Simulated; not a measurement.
# NaTe, PBE: a self-consistent calculation at fixed positions

Program: an electronic-structure code (development build), plane waves with its own PAW datasets. The cell is a known structure type with other elements put in, then strained and with its atoms displaced. It was generated, and needn't be a real material.

## Input

Lengths are in Å, energies in eV and positions fractional. Keys for the starting density, mixing and convergence are left out.

```yaml
crystal:
  lattice:
    - [-0.030554, 2.987869, 3.034856]
    - [3.02722, -0.007669, 3.011971]
    - [3.03644, 2.974204, -0.016889]
  atoms:
    - { symbol: Na, position: [0.033841, 0.01117, 0.988875] }
    - { symbol: Te, position: [0.416097, 0.546472, 0.557304] }
kpoints:
  mp_grid: { grid: [5, 5, 5], shift: [0.0, 0.5, 0.5] }
magnetization:
  spin_polarized: false
scf:
  occupations: { method: fermi_dirac }
  lower_state_search: "off"
hamiltonian:
  pseudopotentials: { kind: paw }
  xc: pbe
basis:
  ecutwfc: 420
```

## Result

- Free energy: -8466.7761 eV per cell, -4233.3881 eV per atom (its zero depends on the PAW datasets)
- Energy extrapolated to zero smearing: -8466.7357 eV per cell
- Valence electrons: 25
- k-points at the start of the run: 63
- Spin: not polarised

Electrons near each atom are the smooth valence density's integral over a sphere (radii in Å: Na 1.40, Te 1.40). The spheres may overlap, only waves up to 11 Å⁻¹ are summed, and the values aren't ionic charges.

| Atom | Electrons |
|---|---|
| Na 1 | 8.44 |
| Te 2 | 14.08 |

Long-wave Fourier components of the smooth valence density, as its integral over the cell times exp(-iG·r), in electrons:

| h k l | d, Å | Re | Im |
|---|---|---|---|
| 1 0 0 | 3.514 | -2.31 | -6.87 |
| 0 0 1 | 3.493 | -2.90 | 4.24 |
| 0 1 0 | 3.479 | -3.11 | 2.55 |
| 1 1 1 | 3.467 | -3.60 | -0.17 |
| 0 1 1 | 3.047 | 14.2 | -5.76 |
| 1 1 0 | 3.032 | 15.6 | 0.34 |
| 1 0 1 | 2.985 | 15.7 | 0.61 |
| 1 0 -1 | 2.163 | 9.57 | 3.56 |
| 1 -1 0 | 2.140 | 9.98 | 3.97 |
| 1 2 1 | 2.135 | 11.3 | -4.19 |
| 2 1 1 | 2.129 | 11.0 | 0.24 |
| 0 1 -1 | 2.125 | 12.0 | -0.34 |
| 1 1 2 | 2.125 | 11.2 | -3.80 |
| 1 -1 -1 | 1.843 | 2.85 | -5.99 |

This state isn't known to be the ground state.
